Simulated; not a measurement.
# I2Os2O2, PBE with spin-orbit coupling: a self-consistent calculation at fixed positions

Program: an electronic-structure code (development build), plane waves with its own PAW datasets. The cell is a known structure type with other elements put in, at an estimated volume. It was generated, and needn't be a real material.

## Input

Lengths are in Å, energies in eV and positions fractional. Keys for the starting density, mixing and convergence are left out.

```yaml
crystal:
  lattice:
    - [3.780365, 0.0, 0.0]
    - [0.0, 3.780365, 0.0]
    - [0.0, 0.0, 8.674765]
  atoms:
    - { symbol: I, position: [0.25, 0.25, 0.649] }
    - { symbol: I, position: [0.75, 0.75, 0.351] }
    - { symbol: Os, position: [0.25, 0.25, 0.206], spin: 2, spin_axis: [0.0, 0.0, 1.0] }
    - { symbol: Os, position: [0.75, 0.75, 0.794], spin: 2, spin_axis: [0.0, 0.0, 1.0] }
    - { symbol: O, position: [0.75, 0.25, 0.0] }
    - { symbol: O, position: [0.25, 0.75, 0.0] }
kpoints:
  mp_grid: { grid: [5, 5, 2], shift: [0.5, 0.5, 0.0] }
magnetization:
  noncollinear: true
  spin_orbit: true
scf:
  occupations: { method: fermi_dirac }
hamiltonian:
  pseudopotentials: { kind: paw_fr }
  xc: pbe
basis:
  ecutwfc: 420
```

## Result

- Free energy: -38981.6186 eV per cell, -6496.9364 eV per atom (its zero depends on the PAW datasets)
- Energy extrapolated to zero smearing: -38981.4981 eV per cell
- Valence electrons: 78
- k-points at the start of the run: 12
- Spin: spinor wavefunctions
- Total spin moment of the cell: about (0.0, 0.0, 0.1) μB

Electrons near each atom are the smooth valence density's integral over a sphere (radii in Å: I 1.40, Os 1.40, O 0.95). The spheres may overlap, only waves up to 11 Å⁻¹ are summed, and the values aren't ionic charges. The spin moments are the program's own, under a smooth weight round each atom that overlaps its neighbours', so an atom can show some of a neighbour's spin and they needn't add up to the total.

| Atom | Electrons | Spin moment (x, y, z), μB |
|---|---|---|
| I 1 | 15.01 | 0.00, 0.00, 0.00 |
| I 2 | 15.01 | 0.00, 0.00, 0.00 |
| Os 3 | 14.17 | 0.00, 0.00, 0.01 |
| Os 4 | 14.17 | 0.00, 0.00, 0.01 |
| O 5 | 5.28 | 0.00, 0.00, 0.00 |
| O 6 | 5.28 | 0.00, 0.00, 0.00 |

Long-wave Fourier components of the smooth valence density, as its integral over the cell times exp(-iG·r), in electrons:

| h k l | d, Å | Re | Im |
|---|---|---|---|
| 0 0 1 | 8.675 | 1.09 | 0.00 |
| 0 0 2 | 4.337 | -17.4 | 0.00 |
| 0 1 1 | 3.466 | -1.61 | 0.00 |
| 0 1 -1 | 3.466 | 1.61 | 0.00 |
| 1 0 1 | 3.466 | -1.61 | 0.00 |
| 1 0 -1 | 3.466 | 1.61 | 0.00 |
| 0 0 3 | 2.892 | 14.3 | 0.00 |
| 0 1 2 | 2.850 | -27.1 | 0.00 |
| 0 1 -2 | 2.850 | 27.1 | 0.00 |
| 1 0 2 | 2.850 | -27.1 | 0.00 |
| 1 0 -2 | 2.850 | 27.1 | 0.00 |
| 1 1 0 | 2.673 | -26.0 | 0.00 |
| 1 -1 0 | 2.673 | 26.0 | 0.00 |
| 1 1 1 | 2.555 | 13.9 | 0.00 |

This state isn't known to be the ground state.
